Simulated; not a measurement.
# Sb4S4, PBE: a self-consistent calculation at fixed positions

Program: an electronic-structure code (development build), plane waves with its own PAW datasets. The cell is a known structure type with other elements put in, at an estimated volume. It was generated, and needn't be a real material.

## Input

Lengths are in Å, energies in eV and positions fractional. Keys for the starting density, mixing and convergence are left out.

```yaml
crystal:
  lattice:
    - [1.948322, 3.374591, 0.0]
    - [-1.948322, 3.374591, 0.0]
    - [0.0, 0.0, 16.847412]
  atoms:
    - { symbol: Sb, position: [0.33333, 0.33334, 0.17] }
    - { symbol: Sb, position: [0.66666, 0.66667, 0.67] }
    - { symbol: Sb, position: [0.33333, 0.33334, 0.33] }
    - { symbol: Sb, position: [0.66667, 0.66667, 0.83] }
    - { symbol: S, position: [0.33333, 0.33334, 0.6] }
    - { symbol: S, position: [0.66666, 0.66667, 0.1] }
    - { symbol: S, position: [0.33333, 0.33334, 0.9] }
    - { symbol: S, position: [0.66667, 0.66667, 0.4] }
kpoints:
  mp_grid: { grid: [5, 5, 1], shift: [0.0, 0.0, 0.5] }
magnetization:
  spin_polarized: false
scf:
  occupations: { method: fermi_dirac, width: 0.1203 }
  lower_state_search: "off"
hamiltonian:
  pseudopotentials: { kind: paw }
  xc: pbe
basis:
  ecutwfc: 420
```

## Result

- Free energy: -29543.0571 eV per cell, -3692.8821 eV per atom (its zero depends on the PAW datasets)
- Energy extrapolated to zero smearing: -29543.0233 eV per cell
- Valence electrons: 84
- k-points at the start of the run: 5
- Spin: not polarised

Electrons near each atom are the smooth valence density's integral over a sphere (radii in Å: Sb 1.40, S 1.32). The spheres may overlap, only waves up to 11 Å⁻¹ are summed, and the values aren't ionic charges.

| Atom | Electrons |
|---|---|
| Sb 1 | 13.11 |
| Sb 2 | 13.11 |
| Sb 3 | 13.11 |
| Sb 4 | 13.11 |
| S 5 | 5.33 |
| S 6 | 5.33 |
| S 7 | 5.33 |
| S 8 | 5.33 |

Long-wave Fourier components of the smooth valence density, as its integral over the cell times exp(-iG·r), in electrons:

| h k l | d, Å | Re | Im |
|---|---|---|---|
| 0 0 2 | 8.424 | -22.7 | 0.00 |
| 0 0 4 | 4.212 | -31.1 | 0.00 |
| 1 0 0 | 3.375 | -25.5 | 0.00 |
| 0 1 0 | 3.375 | -25.5 | 0.00 |
| 1 1 0 | 3.375 | -25.5 | 0.00 |
| 1 0 1 | 3.309 | -22.6 | 0.00 |
| 1 0 -1 | 3.309 | 22.6 | 0.00 |
| 0 1 1 | 3.309 | -22.6 | 0.00 |
| 0 1 -1 | 3.309 | 22.6 | 0.00 |
| 1 1 1 | 3.309 | 22.6 | 0.00 |
| 1 1 -1 | 3.309 | -22.6 | 0.00 |
| 0 1 2 | 3.133 | 8.05 | 0.00 |
| 0 1 -2 | 3.133 | 8.05 | 0.00 |
| 1 0 2 | 3.133 | 8.05 | 0.00 |

This state isn't known to be the ground state.
